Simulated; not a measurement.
# Sc8Sb8, a composed functional: a self-consistent calculation at fixed positions

Program: an electronic-structure code (development build), plane waves with its own PAW datasets. The cell is a slab in vacuum. It was generated, and needn't be a real material.

## Input

Lengths are in Å, energies in eV and positions fractional. Keys for the starting density, mixing and convergence are left out.

```yaml
crystal:
  lattice:
    - [4.21942, 0.0, 0.0]
    - [1.720814, 3.59496, 0.0]
    - [0.0, 0.0, 43.42607112]
  atoms:
    - { symbol: Sc, position: [0.778054, 0.733982, 0.23412219] }
    - { symbol: Sc, position: [0.076242, 0.145453, 0.31699773] }
    - { symbol: Sc, position: [0.501468, 0.478334, 0.39958702] }
    - { symbol: Sc, position: [0.84853, 0.77896, 0.48294934] }
    - { symbol: Sc, position: [0.178557, 0.158984, 0.55797037] }
    - { symbol: Sc, position: [0.551135, 0.504364, 0.63867938] }
    - { symbol: Sc, position: [0.840724, 0.783205, 0.71538786] }
    - { symbol: Sc, position: [0.181237, 0.190735, 0.80426505] }
    - { symbol: Sb, position: [0.985329, 0.093304, 0.19573495] }
    - { symbol: Sb, position: [0.492448, 0.453555, 0.28160403] }
    - { symbol: Sb, position: [0.864035, 0.70237, 0.3547782] }
    - { symbol: Sb, position: [0.133312, 0.18015, 0.43485045] }
    - { symbol: Sb, position: [0.439998, 0.503653, 0.51635906] }
    - { symbol: Sb, position: [0.831149, 0.873857, 0.59758142] }
    - { symbol: Sb, position: [0.223809, 0.113351, 0.67964708] }
    - { symbol: Sb, position: [0.581022, 0.521699, 0.75916142] }
kpoints:
  mp_grid: { grid: [5, 5, 1], shift: [0.5, 0.0, 0.0] }
magnetization:
  spin_polarized: false
scf:
  occupations: { method: fermi_dirac }
  lower_state_search: "off"
hamiltonian:
  pseudopotentials: { kind: paw }
  xc: { exchange: { slater: 0.73, rpbe: 0.27 }, correlation: pbe }
efield:
  axis: 3
  dipole_correction: true
basis:
  ecutwfc: 420
```

## Result

- Free energy: -67388.9534 eV per cell, -4211.8096 eV per atom (its zero depends on the PAW datasets)
- Energy extrapolated to zero smearing: -67388.7923 eV per cell
- Valence electrons: 208
- k-points at the start of the run: 13
- Spin: not polarised

Electrons near each atom are the smooth valence density's integral over a sphere (radii in Å: Sc 1.40, Sb 1.40). The spheres may overlap, only waves up to 11 Å⁻¹ are summed, and the values aren't ionic charges.

| Atom | Electrons |
|---|---|
| Sc 1 | 9.50 |
| Sc 2 | 9.64 |
| Sc 3 | 9.46 |
| Sc 4 | 9.46 |
| Sc 5 | 9.45 |
| Sc 6 | 9.42 |
| Sc 7 | 9.53 |
| Sc 8 | 9.21 |
| Sb 9 | 13.07 |
| Sb 10 | 13.22 |
| Sb 11 | 13.27 |
| Sb 12 | 13.23 |
| Sb 13 | 13.34 |
| Sb 14 | 13.25 |
| Sb 15 | 13.28 |
| Sb 16 | 13.17 |

Long-wave Fourier components of the smooth valence density, as the integral over the cell of the density times exp(-iG·r), in electrons:

| h k l | d, Å | Re | Im |
|---|---|---|---|
| 0 0 1 | 43.426 | -92.6 | -3.17 |
| 0 0 2 | 21.713 | -39.3 | -2.27 |
| 0 0 3 | 14.475 | 7.86 | 1.49 |
| 0 0 4 | 10.857 | 22.3 | 2.09 |
| 0 0 5 | 8.685 | 9.70 | 3.61 |
| 0 0 6 | 7.238 | -0.46 | -3.42 |
| 0 0 7 | 6.204 | -12.3 | -4.04 |
| 0 0 8 | 5.428 | -12.0 | -1.60 |
| 0 0 9 | 4.825 | 3.83 | 8.10 |
| 0 0 10 | 4.343 | 19.6 | -0.05 |
| 0 0 11 | 3.948 | -6.90 | 2.12 |
| 1 0 0 | 3.806 | 9.92 | 6.03 |
| 1 0 1 | 3.791 | 8.47 | -13.3 |
| 1 0 -1 | 3.791 | -8.63 | 15.6 |

This state isn't known to be the ground state.
